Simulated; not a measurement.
# Br4Cd2, PBE: a self-consistent calculation at fixed positions

Program: an electronic-structure code (development build), plane waves with its own PAW datasets. The cell is strained, with displaced atoms. It was generated, and needn't be a real material.

## Input

Lengths are in Å, energies in eV and positions fractional. Keys for the starting density, mixing and convergence are left out.

```yaml
crystal:
  lattice:
    - [1.982629, 3.433307, -0.036984]
    - [-2.003501, 3.445357, -0.063397]
    - [0.083258, -0.182678, 12.861737]
  atoms:
    - { symbol: Br, position: [0.295121, 0.336092, 0.998512] }
    - { symbol: Br, position: [0.657296, 0.688909, 0.499413] }
    - { symbol: Cd, position: [0.327347, 0.305576, 0.370573] }
    - { symbol: Cd, position: [0.638783, 0.685478, 0.881574] }
    - { symbol: Br, position: [0.00736, 0.971916, 0.245648] }
    - { symbol: Br, position: [0.955801, 0.040412, 0.748926] }
kpoints:
  mp_grid: { grid: [5, 5, 2], shift: [0.5, 0.5, 0.0] }
magnetization:
  spin_polarized: false
scf:
  occupations: { method: fermi_dirac, width: 0.1117 }
  lower_state_search: "off"
hamiltonian:
  pseudopotentials: { kind: paw }
  xc: pbe
basis:
  ecutwfc: 420
```

## Result

- Free energy: -27646.7711 eV per cell, -4607.7952 eV per atom (its zero depends on the PAW datasets)
- Energy extrapolated to zero smearing: -27646.7711 eV per cell
- Valence electrons: 68
- k-points at the start of the run: 26
- Spin: not polarised

Electrons near each atom are the smooth valence density's integral over a sphere (radii in Å: Br 1.40, Cd 1.40). The spheres may overlap, only waves up to 11 Å⁻¹ are summed, and the values aren't ionic charges.

| Atom | Electrons |
|---|---|
| Br 1 | 6.09 |
| Br 2 | 6.05 |
| Cd 3 | 18.56 |
| Cd 4 | 18.58 |
| Br 5 | 6.06 |
| Br 6 | 6.04 |

Long-wave Fourier components of the smooth valence density, as its integral over the cell times exp(-iG·r), in electrons:

| h k l | d, Å | Re | Im |
|---|---|---|---|
| 0 0 1 | 12.857 | 1.06 | -0.90 |
| 0 0 2 | 6.428 | 0.46 | 35.6 |
| 0 0 3 | 4.286 | 2.09 | 2.34 |
| 0 1 0 | 3.457 | -6.91 | -0.34 |
| 1 0 0 | 3.440 | -12.1 | -1.37 |
| 1 1 0 | 3.438 | -13.7 | -1.99 |
| 0 1 -1 | 3.360 | 16.0 | 13.2 |
| 1 1 -1 | 3.346 | -15.1 | -14.0 |
| 1 0 -1 | 3.326 | 16.4 | 12.1 |
| 1 0 1 | 3.320 | -18.8 | 9.13 |
| 0 1 1 | 3.317 | -18.3 | 12.5 |
| 1 1 1 | 3.298 | 18.1 | -8.77 |
| 0 0 4 | 3.214 | -14.9 | 1.36 |
| 0 1 -2 | 3.078 | -9.03 | 12.4 |

This state isn't known to be the ground state.
